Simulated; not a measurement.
# Os2Sb4Na2Cr2Se4, r2SCAN: a self-consistent calculation at fixed positions

Program: an electronic-structure code (development build), plane waves with its own PAW datasets. The cell is a stack of two films. It was generated, and needn't be a real material.

## Input

Lengths are in Å, energies in eV and positions fractional. Keys for the starting density, mixing and convergence are left out.

```yaml
crystal:
  lattice:
    - [3.488531, 0.003897, -0.015587]
    - [-0.946131, -6.634203, 0.051412]
    - [-0.057929, -0.089645, 13.081523]
  atoms:
    - { symbol: Os, position: [0.03629, 0.147889, 0.380256] }
    - { symbol: Os, position: [0.538716, 0.65223, 0.166782] }
    - { symbol: Sb, position: [0.017833, 0.488542, 0.04575] }
    - { symbol: Sb, position: [0.044247, 0.803648, 0.302653] }
    - { symbol: Sb, position: [0.526908, 0.291873, 0.257984] }
    - { symbol: Sb, position: [0.489289, 0.005491, 0.089625] }
    - { symbol: Na, position: [0.54907, 0.117718, 0.690058] }
    - { symbol: Na, position: [0.986734, 0.069928, 0.961543] }
    - { symbol: Cr, position: [0.815583, 0.666383, 0.554327] }
    - { symbol: Cr, position: [0.293882, 0.577923, 0.82975] }
    - { symbol: Se, position: [0.175758, 0.455684, 0.615108] }
    - { symbol: Se, position: [0.64076, 0.372571, 0.891189] }
    - { symbol: Se, position: [0.40086, 0.886155, 0.489131] }
    - { symbol: Se, position: [0.875975, 0.802876, 0.747633] }
kpoints:
  mp_grid: { grid: [5, 3, 2], shift: [0.5, 0.5, 0.5] }
magnetization:
  spin_polarized: false
scf:
  occupations: { method: cold, width: 0.0205 }
  lower_state_search: "off"
hamiltonian:
  pseudopotentials: { kind: paw }
  xc: r2scan
basis:
  ecutwfc: 500
```

## Result

- Free energy: -80440.7814 eV per cell, -5745.7701 eV per atom (its zero depends on the PAW datasets)
- Energy extrapolated to zero smearing: -80440.7812 eV per cell
- Valence electrons: 202
- k-points at the start of the run: 15
- Spin: not polarised

Electrons near each atom are the smooth valence density's integral over a sphere (radii in Å: Os 1.40, Sb 1.40, Na 1.40, Cr 1.40, Se 1.40). The spheres may overlap, only waves up to 11 Å⁻¹ are summed, and the values aren't ionic charges.

| Atom | Electrons |
|---|---|
| Os 1 | 14.90 |
| Os 2 | 15.06 |
| Sb 3 | 13.30 |
| Sb 4 | 13.22 |
| Sb 5 | 13.33 |
| Sb 6 | 13.30 |
| Na 7 | 8.31 |
| Na 8 | 8.74 |
| Cr 9 | 13.57 |
| Cr 10 | 13.55 |
| Se 11 | 15.22 |
| Se 12 | 15.51 |
| Se 13 | 15.23 |
| Se 14 | 15.14 |

Long-wave Fourier components of the smooth valence density, as its integral over the cell times exp(-iG·r), in electrons:

| h k l | d, Å | Re | Im |
|---|---|---|---|
| 0 0 1 | 13.080 | 0.72 | -2.48 |
| 0 1 0 | 6.633 | -11.2 | 15.3 |
| 0 0 2 | 6.540 | -4.04 | -5.62 |
| 0 1 1 | 5.949 | -21.2 | -32.7 |
| 0 1 -1 | 5.883 | -9.24 | 4.39 |
| 0 1 2 | 4.690 | 21.7 | 6.06 |
| 0 1 -2 | 4.625 | -12.6 | -15.5 |
| 0 0 3 | 4.360 | -2.73 | 5.59 |
| 0 1 3 | 3.667 | 28.4 | -62.9 |
| 0 1 -3 | 3.620 | 1.97 | 3.47 |
| 1 0 0 | 3.453 | -2.17 | -0.41 |
| 1 0 -1 | 3.344 | -4.82 | 2.89 |
| 1 0 1 | 3.333 | -15.1 | 17.2 |
| 0 2 0 | 3.316 | 4.76 | -0.34 |

This state isn't known to be the ground state.
